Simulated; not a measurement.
# Tm2Cl2O3H4P, a composed functional: a self-consistent calculation at fixed positions

Program: an electronic-structure code (development build), plane waves with its own PAW datasets. The cell is a crystal's, with a point defect. It was generated, and needn't be a real material.

## Input

Lengths are in Å, energies in eV and positions fractional. Keys for the starting density, mixing and convergence are left out.

```yaml
crystal:
  lattice:
    - [6.29418, 0.003638, -0.027303]
    - [0.002096, 3.657261, -0.012896]
    - [-1.840771, -0.023824, 6.42505]
  atoms:
    - { symbol: Tm, position: [0.283191, 0.237816, 0.108881] }
    - { symbol: Tm, position: [0.727363, 0.741506, 0.891817] }
    - { symbol: Cl, position: [0.234024, 0.76892, 0.431731] }
    - { symbol: Cl, position: [0.773053, 0.260976, 0.566809] }
    - { symbol: O, position: [0.09996, 0.735765, 0.90027] }
    - { symbol: O, position: [0.894972, 0.263597, 0.082274] }
    - { symbol: H, position: [0.134077, 0.762649, 0.763035] }
    - { symbol: H, position: [0.867475, 0.255536, 0.230991] }
    - { symbol: P, position: [0.548671, 0.766389, 0.144687] }
    - { symbol: O, position: [0.455657, 0.259778, 0.843355] }
    - { symbol: H, position: [0.643504, 0.732027, 0.298564] }
    - { symbol: H, position: [0.344344, 0.236873, 0.709589] }
kpoints:
  mp_grid: { grid: [3, 5, 3], shift: [0.0, 0.5, 0.5] }
magnetization:
  spin_polarized: false
scf:
  occupations: { method: fermi_dirac, width: 0.0822 }
  lower_state_search: "off"
hamiltonian:
  pseudopotentials: { kind: paw }
  xc: { exchange: { b88: 0.64, slater: 0.36 }, correlation: lyp }
basis:
  ecutwfc: 420
```

## Result

- Free energy: -30243.4962 eV per cell, -2520.2913 eV per atom (its zero depends on the PAW datasets)
- Energy extrapolated to zero smearing: -30243.2420 eV per cell
- Valence electrons: 87
- k-points at the start of the run: 23
- Spin: not polarised

Electrons near each atom are the smooth valence density's integral over a sphere (radii in Å: Tm 1.40, Cl 1.28, O 0.95, H 0.66, P 1.39). The spheres may overlap, only waves up to 11 Å⁻¹ are summed, and the values aren't ionic charges.

| Atom | Electrons |
|---|---|
| Tm 1 | 21.10 |
| Tm 2 | 21.07 |
| Cl 3 | 6.18 |
| Cl 4 | 6.19 |
| O 5 | 5.81 |
| O 6 | 5.78 |
| H 7 | 0.96 |
| H 8 | 0.85 |
| P 9 | 5.48 |
| O 10 | 5.83 |
| H 11 | 1.11 |
| H 12 | 1.03 |

Long-wave Fourier components of the smooth valence density, as its integral over the cell times exp(-iG·r), in electrons:

| h k l | d, Å | Re | Im |
|---|---|---|---|
| 0 0 1 | 6.417 | 35.8 | 1.92 |
| 1 0 0 | 6.043 | -5.72 | 0.00 |
| 1 0 -1 | 5.181 | 17.0 | 0.54 |
| 1 0 1 | 3.890 | -22.0 | -0.45 |
| 0 1 0 | 3.657 | -0.30 | -2.26 |
| 1 0 -2 | 3.233 | 23.8 | 2.09 |
| 0 0 2 | 3.208 | 11.4 | 2.79 |
| 0 1 -1 | 3.187 | 16.0 | 0.39 |
| 0 1 1 | 3.168 | -17.1 | -3.47 |
| 1 -1 0 | 3.130 | 20.1 | -6.11 |
| 1 1 0 | 3.128 | -21.4 | 0.62 |
| 2 0 -1 | 3.087 | -19.3 | 0.44 |
| 2 0 0 | 3.022 | -28.9 | 3.51 |
| 1 1 -1 | 2.995 | -20.0 | 1.15 |

This state isn't known to be the ground state.
